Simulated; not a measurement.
# Se2Na2Cu2, PBEsol with spin-orbit coupling: a self-consistent calculation at fixed positions

Program: an electronic-structure code (development build), plane waves with its own PAW datasets. The cell is strained, with displaced atoms. It was generated, and needn't be a real material.

## Input

Lengths are in Å, energies in eV and positions fractional. Keys for the starting density, mixing and convergence are left out.

```yaml
crystal:
  lattice:
    - [4.188271, 0.00096, 0.001885]
    - [0.00096, 4.180815, -0.003185]
    - [0.003136, -0.005298, 6.958022]
  atoms:
    - { symbol: Se, position: [0.277782, 0.26492, 0.747496] }
    - { symbol: Se, position: [0.744721, 0.780573, 0.287619] }
    - { symbol: Na, position: [0.260206, 0.227824, 0.173873] }
    - { symbol: Na, position: [0.710703, 0.765369, 0.853861] }
    - { symbol: Cu, position: [0.750071, 0.279523, 0.515626], spin: 1, spin_axis: [0.00045, -0.00076, 1.0] }
    - { symbol: Cu, position: [0.209251, 0.741796, 0.504355], spin: 1, spin_axis: [0.00045, -0.00076, 1.0] }
kpoints:
  mp_grid: { grid: [4, 4, 3], shift: [0.5, 0.0, 0.0] }
magnetization:
  noncollinear: true
  spin_orbit: true
scf:
  occupations: { method: fermi_dirac, width: 0.0218 }
hamiltonian:
  pseudopotentials: { kind: paw_fr }
  xc: pbesol
basis:
  ecutwfc: 420
```

## Result

- Free energy: -26981.9150 eV per cell, -4496.9858 eV per atom (its zero depends on the PAW datasets)
- Energy extrapolated to zero smearing: -26981.9150 eV per cell
- Valence electrons: 88
- k-points at the start of the run: 48
- Spin: spinor wavefunctions, with every site's spin moment under 0.01 μB

Electrons near each atom are the smooth valence density's integral over a sphere (radii in Å: Se 1.40, Na 1.40, Cu 1.40). The spheres may overlap, only waves up to 11 Å⁻¹ are summed, and the values aren't ionic charges.

| Atom | Electrons |
|---|---|
| Se 1 | 15.03 |
| Se 2 | 15.08 |
| Na 3 | 8.30 |
| Na 4 | 8.29 |
| Cu 5 | 18.38 |
| Cu 6 | 18.36 |

Long-wave Fourier components of the smooth valence density, as the integral over the cell of the density times exp(-iG·r), in electrons:

| h k l | d, Å | Re | Im |
|---|---|---|---|
| 0 0 1 | 6.958 | -30.7 | 1.91 |
| 1 0 0 | 4.188 | -0.82 | 0.51 |
| 0 1 0 | 4.181 | -0.86 | 0.10 |
| 1 0 1 | 3.590 | 5.67 | -4.76 |
| 1 0 -1 | 3.587 | -15.9 | 0.42 |
| 0 1 -1 | 3.586 | -8.78 | 2.18 |
| 0 1 1 | 3.581 | 16.8 | -5.86 |
| 0 0 2 | 3.479 | 2.11 | 2.26 |
| 1 1 0 | 2.960 | -6.13 | 4.81 |
| 1 -1 0 | 2.958 | 5.53 | -3.19 |
| 1 -1 1 | 2.724 | 31.8 | 3.58 |
| 1 1 -1 | 2.724 | -30.5 | -5.16 |
| 1 1 1 | 2.723 | -31.8 | -0.57 |
| 1 -1 -1 | 2.721 | 30.8 | 7.56 |

This state isn't known to be the ground state.
